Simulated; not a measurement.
# PrSi2Fe2, a composed functional +U: a self-consistent calculation at fixed positions

Program: an electronic-structure code (development build), plane waves with its own PAW datasets. The cell is disordered. It was generated, and needn't be a real material.

## Input

Lengths are in Å, energies in eV and positions fractional. Keys for the starting density, mixing and convergence are left out.

```yaml
crystal:
  lattice:
    - [4.288688, 0.315104, 0.4448]
    - [0.500217, 4.686968, -0.587648]
    - [-0.348613, -0.87074, 4.453943]
  atoms:
    - { symbol: Pr, position: [0.896621, 0.34446, 0.663717] }
    - { symbol: Si, position: [0.495977, 0.004364, 0.8095] }
    - { symbol: Si, position: [0.179167, 0.745009, 0.48411] }
    - { symbol: Fe, position: [0.679736, 0.724549, 0.290197] }
    - { symbol: Fe, position: [0.032617, 0.936755, 0.025908] }
kpoints:
  mp_grid: { grid: [4, 4, 4], shift: [0.0, 0.0, 0.0] }
magnetization:
  spin_polarized: false
scf:
  occupations: { method: gaussian, width: 0.0321 }
hamiltonian:
  pseudopotentials: { kind: paw }
  xc: { exchange: slater, correlation: pbe }
  hubbard:
    projectors: all-electron-ortho-atomic
    sites:
      - { species: Fe, l: d, u_eff: 5.8 }
      - { species: Pr, l: f, u_eff: 2.76 }
basis:
  ecutwfc: 420
```

## Result

- Free energy: -16644.3889 eV per cell, -3328.8778 eV per atom (its zero depends on the PAW datasets)
- Energy extrapolated to zero smearing: -16644.3875 eV per cell
- Valence electrons: 53
- k-points at the start of the run: 36
- Spin: not polarised

Electrons near each atom are the smooth valence density's integral over a sphere (radii in Å: Pr 1.40, Si 1.40, Fe 1.40). The spheres may overlap, only waves up to 11 Å⁻¹ are summed, and the values aren't ionic charges.

| Atom | Electrons |
|---|---|
| Pr 1 | 10.57 |
| Si 2 | 3.62 |
| Si 3 | 3.80 |
| Fe 4 | 15.91 |
| Fe 5 | 15.94 |

Eigenvalues of the Hubbard occupation matrices (for one spin):

- Pr 1 4f: 0.02 0.02 0.03 0.03 0.03 0.04 0.87
- Fe 4 3d: 0.12 0.78 0.81 0.87 0.92
- Fe 5 3d: 0.20 0.75 0.81 0.85 0.91

Long-wave Fourier components of the smooth valence density, as its integral over the cell times exp(-iG·r), in electrons:

| h k l | d, Å | Re | Im |
|---|---|---|---|
| 0 1 0 | 4.433 | 7.81 | 13.8 |
| 0 0 1 | 4.306 | 4.28 | -6.30 |
| 1 0 0 | 4.255 | 12.8 | 12.3 |
| 0 1 -1 | 3.756 | -3.46 | 4.79 |
| 1 1 0 | 3.382 | 2.12 | -10.4 |
| 1 0 1 | 3.134 | 16.0 | 0.08 |
| 1 1 -1 | 2.952 | 13.1 | -0.41 |
| 1 0 -1 | 2.930 | 2.58 | -11.3 |
| 1 -1 0 | 2.831 | 13.5 | -2.05 |
| 1 -1 1 | 2.697 | 9.49 | -23.1 |
| 0 1 1 | 2.684 | 26.0 | 1.16 |
| 1 1 1 | 2.440 | 9.20 | 11.3 |
| 0 2 -1 | 2.297 | 14.4 | -1.11 |
| 0 1 -2 | 2.243 | 15.7 | -1.38 |

This state isn't known to be the ground state.
